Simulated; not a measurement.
# Sm2Ni2Al8, r2SCAN: a self-consistent calculation at fixed positions

Program: an electronic-structure code (development build), plane waves with its own PAW datasets. The cell is a slab in vacuum. It was generated, and needn't be a real material.

## Input

Lengths are in Å, energies in eV and positions fractional. Keys for the starting density, mixing and convergence are left out.

```yaml
crystal:
  lattice:
    - [6.750187, 0.0, 0.0]
    - [-0.067567, -8.277008, 0.0]
    - [0.0, 0.0, 20.2597315]
  atoms:
    - { symbol: Sm, position: [0.7522, 0.161234, 0.5078355] }
    - { symbol: Sm, position: [0.249158, 0.731945, 0.46475688] }
    - { symbol: Ni, position: [0.74858, 0.528549, 0.43900963] }
    - { symbol: Ni, position: [0.252806, 0.372274, 0.52523253] }
    - { symbol: Al, position: [0.948251, 0.529135, 0.54238126] }
    - { symbol: Al, position: [0.445773, 0.377464, 0.41955146] }
    - { symbol: Al, position: [0.064629, 0.358653, 0.42004279] }
    - { symbol: Al, position: [0.550773, 0.522044, 0.54238352] }
    - { symbol: Al, position: [0.751436, 0.806134, 0.4627448] }
    - { symbol: Al, position: [0.255043, 0.102772, 0.49897811] }
    - { symbol: Al, position: [0.99212, 0.888933, 0.58044854] }
    - { symbol: Al, position: [0.498107, 0.898633, 0.5790108] }
kpoints:
  mp_grid: { grid: [3, 2, 1], shift: [0.5, 0.5, 0.0] }
magnetization:
  spin_polarized: false
scf:
  occupations: { method: cold, width: 0.0173 }
hamiltonian:
  pseudopotentials: { kind: paw }
  xc: r2scan
efield:
  axis: 3
  dipole_correction: true
basis:
  ecutwfc: 500
```

## Result

- Free energy: -32514.8341 eV per cell, -2709.5695 eV per atom (its zero depends on the PAW datasets)
- Energy extrapolated to zero smearing: -32514.8341 eV per cell
- Valence electrons: 92
- k-points at the start of the run: 3
- Spin: not polarised

Electrons near each atom are the smooth valence density's integral over a sphere (radii in Å: Sm 1.40, Ni 1.38, Al 1.40). The spheres may overlap, only waves up to 11 Å⁻¹ are summed, and the values aren't ionic charges.

| Atom | Electrons |
|---|---|
| Sm 1 | 13.66 |
| Sm 2 | 13.68 |
| Ni 3 | 17.66 |
| Ni 4 | 17.74 |
| Al 5 | 2.00 |
| Al 6 | 2.01 |
| Al 7 | 1.97 |
| Al 8 | 2.02 |
| Al 9 | 1.93 |
| Al 10 | 1.98 |
| Al 11 | 1.72 |
| Al 12 | 1.73 |

Long-wave Fourier components of the smooth valence density, as its integral over the cell times exp(-iG·r), in electrons:

| h k l | d, Å | Re | Im |
|---|---|---|---|
| 0 0 1 | 20.260 | -86.7 | -5.70 |
| 0 0 2 | 10.130 | 72.6 | 10.2 |
| 0 1 0 | 8.277 | -24.7 | -6.36 |
| 0 1 1 | 7.662 | 27.0 | 13.8 |
| 0 1 -1 | 7.662 | 18.9 | -0.34 |
| 0 0 3 | 6.753 | -54.1 | -12.5 |
| 1 0 0 | 6.750 | -0.30 | -0.03 |
| 0 1 2 | 6.410 | -26.8 | -19.7 |
| 0 1 -2 | 6.410 | -9.84 | 4.26 |
| 1 0 1 | 6.404 | 5.08 | 0.74 |
| 1 0 -1 | 6.404 | -4.51 | 0.65 |
| 1 0 2 | 5.617 | -9.22 | -2.59 |
| 1 0 -2 | 5.617 | 8.76 | -2.49 |
| 1 -1 0 | 5.252 | -4.00 | 2.24 |

This state isn't known to be the ground state.
